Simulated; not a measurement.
# Pt2In4, a composed functional: a self-consistent calculation at fixed positions

Program: an electronic-structure code (development build), plane waves with its own PAW datasets. The cell is strained, with displaced atoms. It was generated, and needn't be a real material.

## Input

Lengths are in Å, energies in eV and positions fractional. Keys for the starting density, mixing and convergence are left out.

```yaml
crystal:
  lattice:
    - [-3.13264, -0.025735, 3.13517]
    - [3.080794, -0.01338, 3.083324]
    - [0.012355, 6.620383, -0.039115]
  atoms:
    - { symbol: Pt, position: [0.946626, 0.965254, 0.032259] }
    - { symbol: Pt, position: [0.48723, 0.508056, 0.510492] }
    - { symbol: In, position: [0.977084, 0.523144, 0.259015] }
    - { symbol: In, position: [0.552525, 0.937116, 0.751937] }
    - { symbol: In, position: [0.991395, 0.529298, 0.716185] }
    - { symbol: In, position: [0.481425, 0.983398, 0.255763] }
kpoints:
  mp_grid: { grid: [4, 4, 3], shift: [0.5, 0.5, 0.0] }
magnetization:
  spin_polarized: false
scf:
  occupations: { method: fermi_dirac, width: 0.1386 }
  lower_state_search: "off"
hamiltonian:
  pseudopotentials: { kind: paw }
  xc: { exchange: rpw86, correlation: none }
basis:
  ecutwfc: 420
```

## Result

- Free energy: -47237.5032 eV per cell, -7872.9172 eV per atom (its zero depends on the PAW datasets)
- Energy extrapolated to zero smearing: -47237.4293 eV per cell
- Valence electrons: 88
- k-points at the start of the run: 24
- Spin: not polarised

Electrons near each atom are the smooth valence density's integral over a sphere (radii in Å: Pt 1.40, In 1.40). The spheres may overlap, only waves up to 11 Å⁻¹ are summed, and the values aren't ionic charges.

| Atom | Electrons |
|---|---|
| Pt 1 | 17.23 |
| Pt 2 | 17.29 |
| In 3 | 11.73 |
| In 4 | 11.76 |
| In 5 | 11.70 |
| In 6 | 11.68 |

Long-wave Fourier components of the smooth valence density, as its integral over the cell times exp(-iG·r), in electrons:

| h k l | d, Å | Re | Im |
|---|---|---|---|
| 0 0 1 | 6.620 | -3.58 | -2.42 |
| 1 0 0 | 4.432 | -0.27 | 7.50 |
| 0 1 0 | 4.359 | -0.87 | 11.7 |
| 1 0 -1 | 3.702 | 24.7 | 8.09 |
| 1 0 1 | 3.664 | 20.2 | 2.08 |
| 0 1 -1 | 3.650 | 29.2 | 5.41 |
| 0 1 1 | 3.631 | 24.6 | -2.09 |
| 0 0 2 | 3.310 | -9.30 | -7.90 |
| 1 1 0 | 3.109 | -10.1 | 5.06 |
| 1 -1 0 | 3.106 | -6.34 | 3.79 |
| 1 1 -1 | 2.827 | 1.30 | 5.97 |
| 1 -1 -1 | 2.816 | 6.94 | -0.14 |
| 1 -1 1 | 2.808 | -3.15 | 0.81 |
| 1 1 1 | 2.801 | -0.56 | 3.88 |

This state isn't known to be the ground state.
